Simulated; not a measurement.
# Sr2F2Cl2, r2SCAN: a self-consistent calculation at fixed positions

Program: an electronic-structure code (development build), plane waves with its own PAW datasets. The cell matches entry 9013892 of the Crystallography Open Database, at 1.002 times its volume per atom.

## Input

Lengths are in Å, energies in eV and positions fractional. Keys for the starting density, mixing and convergence are left out.

```yaml
crystal:
  lattice:
    - [4.128828, 0.0, 0.0]
    - [0.0, 4.128828, 0.0]
    - [0.0, 0.0, 6.96283777]
  atoms:
    - { symbol: Sr, position: [0.25, 0.25, 0.2015] }
    - { symbol: Sr, position: [0.75, 0.75, 0.7985] }
    - { symbol: F, position: [0.75, 0.25, 0.0] }
    - { symbol: F, position: [0.25, 0.75, 0.0] }
    - { symbol: Cl, position: [0.25, 0.25, 0.6429] }
    - { symbol: Cl, position: [0.75, 0.75, 0.3571] }
kpoints:
  mp_grid: { grid: [4, 4, 3], shift: [0.0, 0.0, 0.5] }
magnetization:
  spin_polarized: false
scf:
  occupations: { method: fermi_dirac, width: 0.0158 }
  lower_state_search: "off"
hamiltonian:
  pseudopotentials: { kind: paw }
  xc: r2scan
basis:
  ecutwfc: 500
```

## Result

- Free energy: -10912.6399 eV per cell, -1818.7733 eV per atom (its zero depends on the PAW datasets)
- Energy extrapolated to zero smearing: -10912.6399 eV per cell
- Valence electrons: 48
- k-points at the start of the run: 12
- Spin: not polarised

Electrons near each atom are the smooth valence density's integral over a sphere (radii in Å: Sr 1.40, F 0.96, Cl 1.28). The spheres may overlap, only waves up to 11 Å⁻¹ are summed, and the values aren't ionic charges.

| Atom | Electrons |
|---|---|
| Sr 1 | 8.00 |
| Sr 2 | 8.00 |
| F 3 | 6.76 |
| F 4 | 6.76 |
| Cl 5 | 6.27 |
| Cl 6 | 6.27 |

Long-wave Fourier components of the smooth valence density, as its integral over the cell times exp(-iG·r), in electrons:

| h k l | d, Å | Re | Im |
|---|---|---|---|
| 0 0 1 | 6.963 | 10.7 | 0.00 |
| 0 1 1 | 3.551 | -3.70 | 0.00 |
| 0 1 -1 | 3.551 | 3.70 | 0.00 |
| 1 0 1 | 3.551 | -3.70 | 0.00 |
| 1 0 -1 | 3.551 | 3.70 | 0.00 |
| 0 0 2 | 3.481 | 1.12 | 0.00 |
| 1 1 0 | 2.920 | -4.88 | 0.00 |
| 1 -1 0 | 2.920 | 4.88 | 0.00 |
| 1 1 1 | 2.692 | 11.7 | 0.00 |
| 1 1 -1 | 2.692 | 11.7 | 0.00 |
| 1 -1 1 | 2.692 | -11.7 | 0.00 |
| 1 -1 -1 | 2.692 | -11.7 | 0.00 |
| 0 1 2 | 2.662 | -10.3 | 0.00 |
| 0 1 -2 | 2.662 | 10.3 | 0.00 |

This state isn't known to be the ground state.
